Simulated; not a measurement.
# Te4Rh6, r2SCAN: a self-consistent calculation at fixed positions

Program: an electronic-structure code (development build), plane waves with its own PAW datasets. The cell matches entry 2310516 of the Crystallography Open Database, at 1.014 times its volume per atom.

## Input

Lengths are in Å, energies in eV and positions fractional. Keys for the starting density, mixing and convergence are left out.

```yaml
crystal:
  lattice:
    - [-7.73029447, 0.0, 0.0]
    - [0.0, -6.2523554, 1.85721982]
    - [0.0, 6.2523554, 1.85721982]
  atoms:
    - { symbol: Te, position: [0.75, 0.254, 0.746] }
    - { symbol: Te, position: [0.25, 0.746, 0.254] }
    - { symbol: Rh, position: [0.9392, 0.6602, 0.3398] }
    - { symbol: Rh, position: [0.0608, 0.3398, 0.6602] }
    - { symbol: Rh, position: [0.4392, 0.3398, 0.6602] }
    - { symbol: Rh, position: [0.5608, 0.6602, 0.3398] }
    - { symbol: Te, position: [0.0, 0.0, 0.0] }
    - { symbol: Te, position: [0.5, 0.0, 0.0] }
    - { symbol: Rh, position: [0.75, 0.4663, 0.5337] }
    - { symbol: Rh, position: [0.25, 0.5337, 0.4663] }
kpoints:
  mp_grid: { grid: [3, 5, 5], shift: [0.0, 0.0, 0.0] }
magnetization:
  spin_polarized: false
scf:
  occupations: { method: fermi_dirac }
  lower_state_search: "off"
hamiltonian:
  pseudopotentials: { kind: paw }
  xc: r2scan
basis:
  ecutwfc: 500
```

## Result

- Free energy: -66473.8193 eV per cell, -6647.3819 eV per atom (its zero depends on the PAW datasets)
- Energy extrapolated to zero smearing: -66473.7108 eV per cell
- Valence electrons: 166
- k-points at the start of the run: 18
- Spin: not polarised

Electrons near each atom are the smooth valence density's integral over a sphere (radii in Å: Te 1.40, Rh 1.40). The spheres may overlap, only waves up to 11 Å⁻¹ are summed, and the values aren't ionic charges.

| Atom | Electrons |
|---|---|
| Te 1 | 14.34 |
| Te 2 | 14.34 |
| Rh 3 | 16.41 |
| Rh 4 | 16.41 |
| Rh 5 | 16.41 |
| Rh 6 | 16.41 |
| Te 7 | 14.23 |
| Te 8 | 14.23 |
| Rh 9 | 16.41 |
| Rh 10 | 16.41 |

Long-wave Fourier components of the smooth valence density, as the integral over the cell of the density times exp(-iG·r), in electrons:

| h k l | d, Å | Re | Im |
|---|---|---|---|
| 0 1 -1 | 6.252 | 1.75 | 0.00 |
| 1 1 -1 | 4.861 | 6.17 | 0.00 |
| 1 -1 1 | 4.861 | -6.17 | 0.00 |
| 2 0 0 | 3.865 | 11.3 | 0.00 |
| 0 0 1 | 3.561 | -29.0 | 0.00 |
| 0 1 0 | 3.561 | -29.0 | 0.00 |
| 2 1 -1 | 3.288 | 4.76 | 0.00 |
| 2 -1 1 | 3.288 | 4.76 | 0.00 |
| 1 0 1 | 3.234 | -10.2 | 0.00 |
| 1 0 -1 | 3.234 | 10.2 | 0.00 |
| 1 1 0 | 3.234 | 10.2 | 0.00 |
| 1 -1 0 | 3.234 | -10.2 | 0.00 |
| 0 2 -2 | 3.126 | 25.0 | 0.00 |
| 1 2 -2 | 2.898 | -25.9 | 0.00 |

This state isn't known to be the ground state.
